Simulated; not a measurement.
# Bi2I6, LDA: a self-consistent calculation at fixed positions

Program: an electronic-structure code (development build), plane waves with its own PAW datasets. The cell matches entry 8104287 of the Crystallography Open Database, at 0.968 times its volume per atom.

## Input

Lengths are in Å, energies in eV and positions fractional. Keys for the starting density, mixing and convergence are left out.

```yaml
crystal:
  lattice:
    - [3.71793764, 2.14655001, 6.83237822]
    - [-3.71793764, 2.14655001, 6.83237822]
    - [0.0, -4.29310002, 6.83237822]
  atoms:
    - { symbol: Bi, position: [0.1667, 0.1667, 0.1667] }
    - { symbol: Bi, position: [0.8333, 0.8333, 0.8333] }
    - { symbol: I, position: [0.422, 0.0785, 0.741] }
    - { symbol: I, position: [0.741, 0.422, 0.0785] }
    - { symbol: I, position: [0.0785, 0.741, 0.422] }
    - { symbol: I, position: [0.578, 0.9215, 0.259] }
    - { symbol: I, position: [0.259, 0.578, 0.9215] }
    - { symbol: I, position: [0.9215, 0.259, 0.578] }
kpoints:
  mp_grid: { grid: [3, 3, 3], shift: [0.5, 0.5, 0.5] }
magnetization:
  spin_polarized: false
scf:
  occupations: { method: fermi_dirac }
  lower_state_search: "off"
hamiltonian:
  pseudopotentials: { kind: paw }
  xc: lda
basis:
  ecutwfc: 420
```

## Result

- Free energy: -68310.2029 eV per cell, -8538.7754 eV per atom (its zero depends on the PAW datasets)
- Energy extrapolated to zero smearing: -68310.2028 eV per cell
- Valence electrons: 132
- k-points at the start of the run: 6
- Spin: not polarised

Electrons near each atom are the smooth valence density's integral over a sphere (radii in Å: Bi 1.40, I 1.40). The spheres may overlap, only waves up to 11 Å⁻¹ are summed, and the values aren't ionic charges.

| Atom | Electrons |
|---|---|
| Bi 1 | 12.67 |
| Bi 2 | 12.67 |
| I 3 | 15.07 |
| I 4 | 15.07 |
| I 5 | 15.07 |
| I 6 | 15.07 |
| I 7 | 15.07 |
| I 8 | 15.07 |

Long-wave Fourier components of the smooth valence density, as its integral over the cell times exp(-iG·r), in electrons:

| h k l | d, Å | Re | Im |
|---|---|---|---|
| 1 1 1 | 6.832 | -20.8 | 0.00 |
| 0 0 1 | 6.144 | 10.6 | 0.00 |
| 1 0 0 | 6.144 | 10.6 | 0.00 |
| 0 1 0 | 6.144 | 10.6 | 0.00 |
| 1 0 1 | 5.453 | -13.4 | 0.00 |
| 0 1 1 | 5.453 | -13.4 | 0.00 |
| 1 1 0 | 5.453 | -13.4 | 0.00 |
| 1 1 2 | 4.010 | -8.59 | 0.00 |
| 2 1 1 | 4.010 | -8.59 | 0.00 |
| 1 2 1 | 4.010 | -8.59 | 0.00 |
| 0 1 -1 | 3.718 | -16.5 | 0.00 |
| 1 0 -1 | 3.718 | -16.5 | 0.00 |
| 1 -1 0 | 3.718 | -16.5 | 0.00 |
| 2 1 2 | 3.458 | 10.0 | 0.00 |

This state isn't known to be the ground state.
